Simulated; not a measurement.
# Pr2O6Al2, r2SCAN +U: a self-consistent calculation at fixed positions

Program: an electronic-structure code (development build), plane waves with its own PAW datasets. The cell matches entry 1521175 of the Crystallography Open Database, at 0.977 times its volume per atom.

## Input

Lengths are in Å, energies in eV and positions fractional. Keys for the starting density, mixing and convergence are left out.

```yaml
crystal:
  lattice:
    - [2.654061, 1.532325, 4.314763]
    - [-2.654061, 1.532325, 4.314763]
    - [0.0, -3.06464, 4.314763]
  atoms:
    - { symbol: Pr, position: [0.25, 0.25, 0.25], spin: -2.0 }
    - { symbol: Pr, position: [0.75, 0.75, 0.75], spin: 2.0 }
    - { symbol: O, position: [0.7887, 0.7113, 0.25] }
    - { symbol: O, position: [0.25, 0.7887, 0.7113] }
    - { symbol: O, position: [0.7113, 0.25, 0.7887] }
    - { symbol: O, position: [0.2113, 0.2887, 0.75] }
    - { symbol: O, position: [0.75, 0.2113, 0.2887] }
    - { symbol: O, position: [0.2887, 0.75, 0.2113] }
    - { symbol: Al, position: [0.0, 0.0, 0.0] }
    - { symbol: Al, position: [0.5, 0.5, 0.5] }
kpoints:
  mp_grid: { grid: [4, 4, 4], shift: [0.5, 0.5, 0.5] }
magnetization:
  spin_polarized: true
scf:
  occupations: { method: fermi_dirac }
hamiltonian:
  pseudopotentials: { kind: paw }
  xc: r2scan
  hubbard:
    projectors: all-electron-ortho-atomic
    sites: [{ species: Pr, l: f, u_eff: 2.11 }]
    double_counting: amf
basis:
  ecutwfc: 500
```

## Result

- Free energy: -18412.8184 eV per cell, -1841.2818 eV per atom (its zero depends on the PAW datasets)
- Energy extrapolated to zero smearing: -18412.8184 eV per cell
- Valence electrons: 68
- k-points at the start of the run: 32 (the crystal's symmetry wasn't imposed)
- Spin: collinear
- Total spin moment of the cell: about 0.0 μB

Electrons near each atom are the smooth valence density's integral over a sphere (radii in Å: Pr 1.40, O 0.95, Al 1.40). The spheres may overlap, only waves up to 11 Å⁻¹ are summed, and the values aren't ionic charges. The spin moments are the program's own, from other spheres that don't overlap.

| Atom | Electrons | Spin moment, μB |
|---|---|---|
| Pr 1 | 10.37 | -1.91 |
| Pr 2 | 10.37 | 1.91 |
| O 3 | 5.86 | 0.00 |
| O 4 | 5.86 | 0.00 |
| O 5 | 5.86 | 0.00 |
| O 6 | 5.86 | 0.00 |
| O 7 | 5.86 | 0.00 |
| O 8 | 5.86 | 0.00 |
| Al 9 | 4.15 | 0.00 |
| Al 10 | 4.15 | 0.00 |

Long-wave Fourier components of the smooth valence density, as its integral over the cell times exp(-iG·r), in electrons:

| h k l | d, Å | Re | Im |
|---|---|---|---|
| 1 1 0 | 3.748 | -3.08 | 0.00 |
| 0 1 1 | 3.748 | -3.09 | 0.00 |
| 1 0 1 | 3.748 | -3.09 | 0.00 |
| 1 -1 0 | 2.654 | 0.89 | 0.00 |
| 0 1 -1 | 2.654 | 0.90 | 0.00 |
| 1 0 -1 | 2.654 | 0.90 | 0.00 |
| 1 2 1 | 2.646 | 1.83 | 0.00 |
| 2 1 1 | 2.646 | 1.83 | 0.00 |
| 1 1 2 | 2.646 | 1.86 | 0.00 |
| 0 2 1 | 2.261 | -6.88 | 0.00 |
| 2 0 1 | 2.261 | 6.88 | 0.00 |
| 1 2 0 | 2.261 | 6.88 | 0.00 |
| 2 1 0 | 2.261 | -6.88 | 0.00 |
| 0 1 2 | 2.261 | 6.88 | 0.00 |

This state isn't known to be the ground state. An open f shell has many self-consistent states, and a run often ends in a higher one.
